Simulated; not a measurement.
# IrScBa2O6, PBE: a self-consistent calculation at fixed positions

Program: an electronic-structure code (development build), plane waves with its own PAW datasets. The cell is a known structure type with other elements put in, at an estimated volume. It was generated, and needn't be a real material.

## Input

Lengths are in Å, energies in eV and positions fractional. Keys for the starting density, mixing and convergence are left out.

```yaml
crystal:
  lattice:
    - [0.0, 4.11445993, 4.11445993]
    - [4.11445993, 0.0, 4.11445993]
    - [4.11445993, 4.11445993, 0.0]
  atoms:
    - { symbol: Ir, position: [0.0, 0.0, 0.0], spin: 4.0 }
    - { symbol: Sc, position: [0.5, 0.5, 0.5] }
    - { symbol: Ba, position: [0.25, 0.25, 0.25] }
    - { symbol: Ba, position: [0.75, 0.75, 0.75] }
    - { symbol: O, position: [0.75762798, 0.24237202, 0.24237202] }
    - { symbol: O, position: [0.24237202, 0.75762798, 0.75762798] }
    - { symbol: O, position: [0.24237202, 0.75762798, 0.24237202] }
    - { symbol: O, position: [0.75762798, 0.24237202, 0.75762798] }
    - { symbol: O, position: [0.24237202, 0.24237202, 0.75762798] }
    - { symbol: O, position: [0.75762798, 0.75762798, 0.24237202] }
kpoints:
  mp_grid: { grid: [4, 4, 4], shift: [0.0, 0.0, 0.0] }
magnetization:
  spin_polarized: true
scf:
  occupations: { method: fermi_dirac }
hamiltonian:
  pseudopotentials: { kind: paw }
  xc: pbe
basis:
  ecutwfc: 420
```

## Result

- Free energy: -29383.8950 eV per cell, -2938.3895 eV per atom (its zero depends on the PAW datasets)
- Energy extrapolated to zero smearing: -29383.8181 eV per cell
- Valence electrons: 84
- k-points at the start of the run: 8
- Spin: collinear
- Total spin moment of the cell: about 1.6 μB

Electrons near each atom are the smooth valence density's integral over a sphere (radii in Å: Ir 1.40, Sc 1.40, Ba 1.40, O 0.95). The spheres may overlap, only waves up to 11 Å⁻¹ are summed, and the values aren't ionic charges. The spin moments are the program's own, from other spheres that don't overlap.

| Atom | Electrons | Spin moment, μB |
|---|---|---|
| Ir 1 | 16.45 | 0.63 |
| Sc 2 | 9.99 | -0.01 |
| Ba 3 | 7.40 | 0.01 |
| Ba 4 | 7.40 | 0.01 |
| O 5 | 5.68 | 0.10 |
| O 6 | 5.68 | 0.10 |
| O 7 | 5.68 | 0.10 |
| O 8 | 5.68 | 0.10 |
| O 9 | 5.68 | 0.10 |
| O 10 | 5.68 | 0.10 |

Long-wave Fourier components of the smooth valence density, as its integral over the cell times exp(-iG·r), in electrons:

| h k l | d, Å | Re | Im |
|---|---|---|---|
| 0 0 1 | 4.751 | 6.37 | 0.00 |
| 0 1 0 | 4.751 | 6.37 | 0.00 |
| 1 0 0 | 4.751 | 6.37 | 0.00 |
| 1 1 1 | 4.751 | 6.37 | 0.00 |
| 0 1 1 | 4.114 | 19.7 | 0.00 |
| 1 0 1 | 4.114 | 19.7 | 0.00 |
| 1 1 0 | 4.114 | 19.7 | 0.00 |
| 0 1 -1 | 2.909 | 13.2 | 0.00 |
| 1 0 -1 | 2.909 | 13.2 | 0.00 |
| 1 1 2 | 2.909 | 13.2 | 0.00 |
| 1 -1 0 | 2.909 | 13.2 | 0.00 |
| 1 2 1 | 2.909 | 13.2 | 0.00 |
| 2 1 1 | 2.909 | 13.2 | 0.00 |
| 0 1 2 | 2.481 | 2.26 | 0.00 |

This state isn't known to be the ground state.
